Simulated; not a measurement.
# Sm2Ru5Si9, a composed functional: a self-consistent calculation at fixed positions

Program: an electronic-structure code (development build), plane waves with its own PAW datasets. The cell is a known structure type with other elements put in, at an estimated volume. It was generated, and needn't be a real material.

## Input

Lengths are in Å, energies in eV and positions fractional. Keys for the starting density, mixing and convergence are left out.

```yaml
crystal:
  lattice:
    - [0.0, 6.029951, 0.0]
    - [6.029951, 0.0, 0.0]
    - [3.014975, 3.014975, -6.613573]
  atoms:
    - { symbol: Sm, position: [0.5, 0.0, 0.0] }
    - { symbol: Sm, position: [0.0, 0.5, 0.0] }
    - { symbol: Ru, position: [0.1797, 0.1797, 0.6406] }
    - { symbol: Ru, position: [0.8203, 0.8203, 0.3594] }
    - { symbol: Ru, position: [0.75, 0.25, 0.5] }
    - { symbol: Ru, position: [0.25, 0.75, 0.5] }
    - { symbol: Ru, position: [0.5, 0.5, 0.0] }
    - { symbol: Si, position: [0.4404, 0.4404, 0.6999] }
    - { symbol: Si, position: [0.4404, 0.8597, 0.6999] }
    - { symbol: Si, position: [0.8597, 0.8597, 0.6999] }
    - { symbol: Si, position: [0.8597, 0.4404, 0.6999] }
    - { symbol: Si, position: [0.5596, 0.1403, 0.3001] }
    - { symbol: Si, position: [0.5596, 0.5596, 0.3001] }
    - { symbol: Si, position: [0.1403, 0.5596, 0.3001] }
    - { symbol: Si, position: [0.1403, 0.1403, 0.3001] }
    - { symbol: Si, position: [0.0, 0.0, 0.0] }
kpoints:
  mp_grid: { grid: [4, 4, 3], shift: [0.0, 0.0, 0.0] }
magnetization:
  spin_polarized: false
scf:
  occupations: { method: fermi_dirac, width: 0.0376 }
  lower_state_search: "off"
hamiltonian:
  pseudopotentials: { kind: paw }
  xc: { exchange: rpw86, correlation: vwn5 }
basis:
  ecutwfc: 420
```

## Result

- Free energy: -52561.8281 eV per cell, -3285.1143 eV per atom (its zero depends on the PAW datasets)
- Energy extrapolated to zero smearing: -52561.7771 eV per cell
- Valence electrons: 148
- k-points at the start of the run: 17
- Spin: not polarised

Electrons near each atom are the smooth valence density's integral over a sphere (radii in Å: Sm 1.40, Ru 1.40, Si 1.40). The spheres may overlap, only waves up to 11 Å⁻¹ are summed, and the values aren't ionic charges.

| Atom | Electrons |
|---|---|
| Sm 1 | 13.99 |
| Sm 2 | 13.99 |
| Ru 3 | 15.40 |
| Ru 4 | 15.40 |
| Ru 5 | 15.53 |
| Ru 6 | 15.53 |
| Ru 7 | 15.29 |
| Si 8 | 3.71 |
| Si 9 | 3.71 |
| Si 10 | 3.71 |
| Si 11 | 3.71 |
| Si 12 | 3.71 |
| Si 13 | 3.71 |
| Si 14 | 3.71 |
| Si 15 | 3.71 |
| Si 16 | 3.55 |

Long-wave Fourier components of the smooth valence density, as its integral over the cell times exp(-iG·r), in electrons:

| h k l | d, Å | Re | Im |
|---|---|---|---|
| 0 0 1 | 6.614 | -9.37 | 0.00 |
| 0 1 0 | 5.487 | -2.48 | 0.00 |
| 0 1 1 | 5.487 | -2.48 | 0.00 |
| 1 0 0 | 5.487 | -2.48 | 0.00 |
| 1 0 1 | 5.487 | -2.48 | 0.00 |
| 1 -1 0 | 4.264 | -7.33 | 0.00 |
| 1 1 1 | 4.264 | -7.33 | 0.00 |
| 1 1 0 | 3.584 | 0.50 | 0.00 |
| 1 1 2 | 3.584 | 0.50 | 0.00 |
| 1 -1 1 | 3.584 | 0.51 | 0.00 |
| 1 -1 -1 | 3.584 | 0.51 | 0.00 |
| 0 1 2 | 3.559 | -28.0 | 0.00 |
| 0 1 -1 | 3.559 | -28.0 | 0.00 |
| 1 0 2 | 3.559 | -28.0 | 0.00 |

This state isn't known to be the ground state.
